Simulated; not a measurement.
# Ce2Si2Os2, PBE: a self-consistent calculation at fixed positions

Program: an electronic-structure code (development build), plane waves with its own PAW datasets. The cell is disordered. It was generated, and needn't be a real material.

## Input

Lengths are in Å, energies in eV and positions fractional. Keys for the starting density, mixing and convergence are left out.

```yaml
crystal:
  lattice:
    - [5.400582, 0.278977, -0.438911]
    - [0.933147, 5.141934, -0.227305]
    - [0.174647, -0.176736, 4.723596]
  atoms:
    - { symbol: Ce, position: [0.544111, 0.387848, 0.019442] }
    - { symbol: Ce, position: [0.531388, 0.915233, 0.500747] }
    - { symbol: Si, position: [0.831794, 0.330068, 0.530002] }
    - { symbol: Si, position: [0.828349, 0.774233, 0.013775] }
    - { symbol: Os, position: [0.197663, 0.530485, 0.512748] }
    - { symbol: Os, position: [0.10036, 0.151847, 0.108047] }
kpoints:
  mp_grid: { grid: [4, 4, 4], shift: [0.5, 0.0, 0.0] }
magnetization:
  spin_polarized: false
scf:
  occupations: { method: fermi_dirac }
  lower_state_search: "off"
hamiltonian:
  pseudopotentials: { kind: paw }
  xc: pbe
basis:
  ecutwfc: 420
```

## Result

- Free energy: -37189.8853 eV per cell, -6198.3142 eV per atom (its zero depends on the PAW datasets)
- Energy extrapolated to zero smearing: -37189.7249 eV per cell
- Valence electrons: 64
- k-points at the start of the run: 32
- Spin: not polarised

Electrons near each atom are the smooth valence density's integral over a sphere (radii in Å: Ce 1.40, Si 1.40, Os 1.40). The spheres may overlap, only waves up to 11 Å⁻¹ are summed, and the values aren't ionic charges.

| Atom | Electrons |
|---|---|
| Ce 1 | 9.57 |
| Ce 2 | 9.46 |
| Si 3 | 3.46 |
| Si 4 | 3.18 |
| Os 5 | 14.66 |
| Os 6 | 14.63 |

Long-wave Fourier components of the smooth valence density, as its integral over the cell times exp(-iG·r), in electrons:

| h k l | d, Å | Re | Im |
|---|---|---|---|
| 1 0 0 | 5.276 | 0.86 | -11.6 |
| 0 1 0 | 5.078 | -5.33 | -9.04 |
| 0 0 1 | 4.715 | -2.78 | -7.60 |
| 1 1 0 | 4.167 | -2.52 | -0.02 |
| 0 1 -1 | 3.572 | 12.3 | -8.23 |
| 1 0 -1 | 3.569 | 6.46 | 10.1 |
| 1 0 1 | 3.465 | 0.24 | 1.23 |
| 0 1 1 | 3.349 | 1.08 | -16.0 |
| 1 -1 0 | 3.300 | 3.54 | 10.5 |
| 1 1 -1 | 3.248 | 15.5 | -11.2 |
| 1 1 1 | 3.010 | 2.16 | -11.6 |
| 1 -1 1 | 2.734 | 17.1 | -16.6 |
| 1 -1 -1 | 2.675 | 15.1 | -5.05 |
| 2 0 0 | 2.638 | 1.57 | -14.3 |

This state isn't known to be the ground state.
